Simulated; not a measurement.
# Ir2Ho2, a composed functional: a self-consistent calculation at fixed positions

Program: an electronic-structure code (development build), plane waves with its own PAW datasets. The cell is strained, with displaced atoms. It was generated, and needn't be a real material.

## Input

Lengths are in Å, energies in eV and positions fractional. Keys for the starting density, mixing and convergence are left out.

```yaml
crystal:
  lattice:
    - [6.842026, 0.019156, 0.088129]
    - [0.009578, 3.386622, 0.021001]
    - [0.044064, 0.021001, 3.493757]
  atoms:
    - { symbol: Ir, position: [0.253411, 0.518769, 0.531314] }
    - { symbol: Ir, position: [0.739414, 0.505741, 0.50626] }
    - { symbol: Ho, position: [0.984023, 0.018695, 0.983585] }
    - { symbol: Ho, position: [0.499888, 0.011588, 0.992992] }
kpoints:
  mp_grid: { grid: [3, 5, 5], shift: [0.0, 0.5, 0.5] }
magnetization:
  spin_polarized: false
scf:
  occupations: { method: fermi_dirac }
  lower_state_search: "off"
hamiltonian:
  pseudopotentials: { kind: paw }
  xc: { exchange: pbe, correlation: lyp }
basis:
  ecutwfc: 420
```

## Result

- Free energy: -46460.4378 eV per cell, -11615.1094 eV per atom (its zero depends on the PAW datasets)
- Energy extrapolated to zero smearing: -46459.7874 eV per cell
- Valence electrons: 76
- k-points at the start of the run: 38
- Spin: not polarised

Electrons near each atom are the smooth valence density's integral over a sphere (radii in Å: Ir 1.40, Ho 1.40). The spheres may overlap, only waves up to 11 Å⁻¹ are summed, and the values aren't ionic charges.

| Atom | Electrons |
|---|---|
| Ir 1 | 15.87 |
| Ir 2 | 15.94 |
| Ho 3 | 19.11 |
| Ho 4 | 19.16 |

Long-wave Fourier components of the smooth valence density, as its integral over the cell times exp(-iG·r), in electrons:

| h k l | d, Å | Re | Im |
|---|---|---|---|
| 1 0 0 | 6.840 | -1.44 | 1.86 |
| 0 0 1 | 3.493 | 7.17 | 4.92 |
| 2 0 0 | 3.420 | 6.85 | 1.97 |
| 0 1 0 | 3.386 | 6.97 | -1.08 |
| 1 0 1 | 3.143 | 2.27 | 1.96 |
| 1 0 -1 | 3.079 | -0.71 | 0.46 |
| 1 1 0 | 3.041 | 1.75 | 0.66 |
| 1 -1 0 | 3.028 | -0.24 | 1.95 |
| 2 0 1 | 2.475 | 38.5 | 2.87 |
| 0 1 1 | 2.446 | 38.4 | -3.53 |
| 0 1 -1 | 2.417 | 37.9 | -3.18 |
| 2 0 -1 | 2.413 | 37.9 | 3.14 |
| 2 1 0 | 2.413 | 38.1 | -0.35 |
| 2 -1 0 | 2.400 | 37.3 | 6.25 |

This state isn't known to be the ground state.
